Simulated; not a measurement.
# BiSe, revPBE: a self-consistent calculation at fixed positions

Program: an electronic-structure code (development build), plane waves with its own PAW datasets. The cell is a known structure type with other elements put in, at an estimated volume. It was generated, and needn't be a real material.

## Input

Lengths are in Å, energies in eV and positions fractional. Keys for the starting density, mixing and convergence are left out.

```yaml
crystal:
  lattice:
    - [0.0, 3.14525, 3.14525]
    - [3.14525, 0.0, 3.14525]
    - [3.14525, 3.14525, 0.0]
  atoms:
    - { symbol: Bi, position: [0.0, 0.0, 0.0] }
    - { symbol: Se, position: [0.5, 0.5, 0.5] }
kpoints:
  mp_grid: { grid: [5, 5, 5], shift: [0.0, 0.0, 0.0] }
magnetization:
  spin_polarized: false
scf:
  occupations: { method: fermi_dirac, width: 0.0157 }
  lower_state_search: "off"
hamiltonian:
  pseudopotentials: { kind: paw }
  xc: revpbe
basis:
  ecutwfc: 420
```

## Result

- Free energy: -17881.1914 eV per cell, -8940.5957 eV per atom (its zero depends on the PAW datasets)
- Energy extrapolated to zero smearing: -17881.1886 eV per cell
- Valence electrons: 31
- k-points at the start of the run: 10
- Spin: not polarised

Electrons near each atom are the smooth valence density's integral over a sphere (radii in Å: Bi 1.40, Se 1.40). The spheres may overlap, only waves up to 11 Å⁻¹ are summed, and the values aren't ionic charges.

| Atom | Electrons |
|---|---|
| Bi 1 | 12.67 |
| Se 2 | 14.83 |

Long-wave Fourier components of the smooth valence density, as its integral over the cell times exp(-iG·r), in electrons:

| h k l | d, Å | Re | Im |
|---|---|---|---|
| 0 0 1 | 3.632 | -2.75 | 0.00 |
| 0 1 0 | 3.632 | -2.75 | 0.00 |
| 1 0 0 | 3.632 | -2.75 | 0.00 |
| 1 1 1 | 3.632 | -2.75 | 0.00 |
| 0 1 1 | 3.145 | 19.4 | 0.00 |
| 1 0 1 | 3.145 | 19.4 | 0.00 |
| 1 1 0 | 3.145 | 19.4 | 0.00 |
| 0 1 -1 | 2.224 | 13.9 | 0.00 |
| 1 0 -1 | 2.224 | 13.9 | 0.00 |
| 1 1 2 | 2.224 | 13.9 | 0.00 |
| 1 2 1 | 2.224 | 13.9 | 0.00 |
| 1 -1 0 | 2.224 | 13.9 | 0.00 |
| 2 1 1 | 2.224 | 13.9 | 0.00 |
| 0 1 2 | 1.897 | -3.34 | 0.00 |

This state isn't known to be the ground state.
